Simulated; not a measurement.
# FeNi, PBE: a self-consistent calculation at fixed positions

Program: an electronic-structure code (development build), plane waves with its own PAW datasets. The cell is a known structure type with other elements put in, at an estimated volume. It was generated, and needn't be a real material.

## Input

Lengths are in Å, energies in eV and positions fractional. Keys for the starting density, mixing and convergence are left out.

```yaml
crystal:
  lattice:
    - [2.47569101, 0.0, 0.0]
    - [-1.2378455, 2.1440113, 0.0]
    - [0.0, 0.0, 4.01061943]
  atoms:
    - { symbol: Fe, position: [0.333333333, 0.666666667, 0.25], spin: 3.43, spin_axis: [0.0, 0.0, 1.0] }
    - { symbol: Ni, position: [0.666666667, 0.333333333, 0.75], spin: 1.72, spin_axis: [1.0, 0.0, 0.0] }
kpoints:
  mp_grid: { grid: [8, 8, 5], shift: [0.0, 0.0, 0.0] }
magnetization:
  noncollinear: true
  spin_orbit: false
scf:
  occupations: { method: fermi_dirac, width: 0.0262 }
hamiltonian:
  pseudopotentials: { kind: paw }
  xc: pbe
basis:
  ecutwfc: 420
```

## Result

The moments were held by a constraint that the input above leaves out: spin_locking {"lock_directions": true}.

- Free energy: -10319.9735 eV per cell, -5159.9867 eV per atom (its zero depends on the PAW datasets)
- Energy extrapolated to zero smearing: -10319.9684 eV per cell
- Valence electrons: 34
- k-points at the start of the run: 30
- Spin: spinor wavefunctions
- Total spin moment of the cell: about (0.0, 0.0, 2.3) μB

Electrons near each atom are the smooth valence density's integral over a sphere (radii in Å: Fe 1.40, Ni 1.38). The spheres may overlap, only waves up to 11 Å⁻¹ are summed, and the values aren't ionic charges. The spin moments are the program's own, under a smooth weight round each atom that overlaps its neighbours', so an atom can show some of a neighbour's spin and they needn't add up to the total.

| Atom | Electrons | Spin moment (x, y, z), μB |
|---|---|---|
| Fe 1 | 16.17 | 0.00, 0.00, 2.27 |
| Ni 2 | 18.09 | 0.01, 0.00, 0.04 |

Long-wave Fourier components of the smooth valence density, as the integral over the cell of the density times exp(-iG·r), in electrons:

| h k l | d, Å | Re | Im |
|---|---|---|---|
| 0 0 1 | 4.011 | 0.00 | 2.14 |
| 1 0 0 | 2.144 | -9.97 | 1.85 |
| 1 -1 0 | 2.144 | -9.97 | -1.85 |
| 0 1 0 | 2.144 | -9.97 | -1.85 |
| 0 0 2 | 2.005 | -18.8 | 0.00 |
| 1 0 1 | 1.891 | -15.4 | -1.03 |
| 1 0 -1 | 1.891 | 15.4 | 1.03 |
| 1 -1 1 | 1.891 | 15.4 | -1.03 |
| 1 -1 -1 | 1.891 | -15.4 | 1.03 |
| 0 1 1 | 1.891 | 15.4 | -1.03 |
| 0 1 -1 | 1.891 | -15.4 | 1.03 |
| 0 1 2 | 1.464 | 6.66 | 1.58 |
| 0 1 -2 | 1.464 | 6.66 | 1.58 |
| 1 0 2 | 1.464 | 6.66 | -1.58 |
